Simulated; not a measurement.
# Mg4F11K4, r2SCAN: a self-consistent calculation at fixed positions

Program: an electronic-structure code (development build), plane waves with its own PAW datasets. The cell is a crystal's, with a point defect. It was generated, and needn't be a real material.

## Input

Lengths are in Å, energies in eV and positions fractional. Keys for the starting density, mixing and convergence are left out.

```yaml
crystal:
  lattice:
    - [4.04303813, 4.04303813, 0.0]
    - [-4.04303813, 4.04303813, 0.0]
    - [0.0, 0.0, 8.08607627]
  atoms:
    - { symbol: Mg, position: [0.0, 0.0, 0.0] }
    - { symbol: Mg, position: [0.0, 0.0, 0.5] }
    - { symbol: Mg, position: [0.5, 0.5, 0.0], spin: 0.5 }
    - { symbol: Mg, position: [0.5, 0.5, 0.5], spin: 0.5 }
    - { symbol: F, position: [0.25, 0.75, 0.0] }
    - { symbol: F, position: [0.25, 0.75, 0.5] }
    - { symbol: F, position: [0.75, 0.25, 0.0] }
    - { symbol: F, position: [0.75, 0.25, 0.5] }
    - { symbol: F, position: [0.25, 0.25, 0.0] }
    - { symbol: F, position: [0.25, 0.25, 0.5] }
    - { symbol: F, position: [0.75, 0.75, 0.0] }
    - { symbol: F, position: [0.75, 0.75, 0.5] }
    - { symbol: F, position: [0.0, 0.0, 0.25] }
    - { symbol: F, position: [0.0, 0.0, 0.75] }
    - { symbol: F, position: [0.5, 0.5, 0.25] }
    - { symbol: K, position: [0.5, 0.0, 0.25] }
    - { symbol: K, position: [0.5, 0.0, 0.75] }
    - { symbol: K, position: [0.0, 0.5, 0.25] }
    - { symbol: K, position: [0.0, 0.5, 0.75] }
kpoints:
  mp_grid: { grid: [3, 3, 3], shift: [0.5, 0.5, 0.5] }
magnetization:
  spin_polarized: true
scf:
  occupations: { method: fermi_dirac, width: 0.0366 }
hamiltonian:
  pseudopotentials: { kind: paw }
  xc: r2scan
basis:
  ecutwfc: 500
```

## Result

- Free energy: -22815.1648 eV per cell, -1200.7981 eV per atom (its zero depends on the PAW datasets)
- Energy extrapolated to zero smearing: -22815.1648 eV per cell
- Valence electrons: 153
- k-points at the start of the run: 6
- Spin: collinear
- Total spin moment of the cell: about 1.0 μB

Electrons near each atom are the smooth valence density's integral over a sphere (radii in Å: Mg 1.40, F 0.96, K 1.40). The spheres may overlap, only waves up to 11 Å⁻¹ are summed, and the values aren't ionic charges. The spin moments are the program's own, from other spheres that don't overlap.

| Atom | Electrons | Spin moment, μB |
|---|---|---|
| Mg 1 | 9.68 | 0.00 |
| Mg 2 | 9.68 | 0.00 |
| Mg 3 | 9.51 | 0.02 |
| Mg 4 | 9.51 | 0.02 |
| F 5 | 6.77 | 0.01 |
| F 6 | 6.77 | 0.01 |
| F 7 | 6.77 | 0.01 |
| F 8 | 6.77 | 0.01 |
| F 9 | 6.77 | 0.01 |
| F 10 | 6.77 | 0.01 |
| F 11 | 6.77 | 0.01 |
| F 12 | 6.77 | 0.01 |
| F 13 | 6.77 | 0.00 |
| F 14 | 6.77 | 0.00 |
| F 15 | 6.77 | 0.00 |
| K 16 | 7.84 | 0.00 |
| K 17 | 7.85 | 0.03 |
| K 18 | 7.84 | 0.00 |
| K 19 | 7.85 | 0.03 |

Long-wave Fourier components of the smooth valence density, as its integral over the cell times exp(-iG·r), in electrons:

| h k l | d, Å | Re | Im |
|---|---|---|---|
| 0 0 1 | 8.086 | 0.00 | -6.76 |
| 0 1 0 | 5.718 | 6.54 | 0.00 |
| 1 0 0 | 5.718 | 6.54 | 0.00 |
| 0 1 1 | 4.668 | 0.00 | 6.32 |
| 0 1 -1 | 4.668 | 0.00 | -6.32 |
| 1 0 1 | 4.668 | 0.00 | 6.32 |
| 1 0 -1 | 4.668 | 0.00 | -6.32 |
| 0 0 2 | 4.043 | 37.4 | 0.00 |
| 1 1 0 | 4.043 | 25.2 | 0.00 |
| 1 -1 0 | 4.043 | 25.2 | 0.00 |
| 1 1 1 | 3.616 | 0.00 | -5.91 |
| 1 1 -1 | 3.616 | 0.00 | 5.91 |
| 1 -1 1 | 3.616 | 0.00 | -5.91 |
| 1 -1 -1 | 3.616 | 0.00 | 5.91 |

This state isn't known to be the ground state.
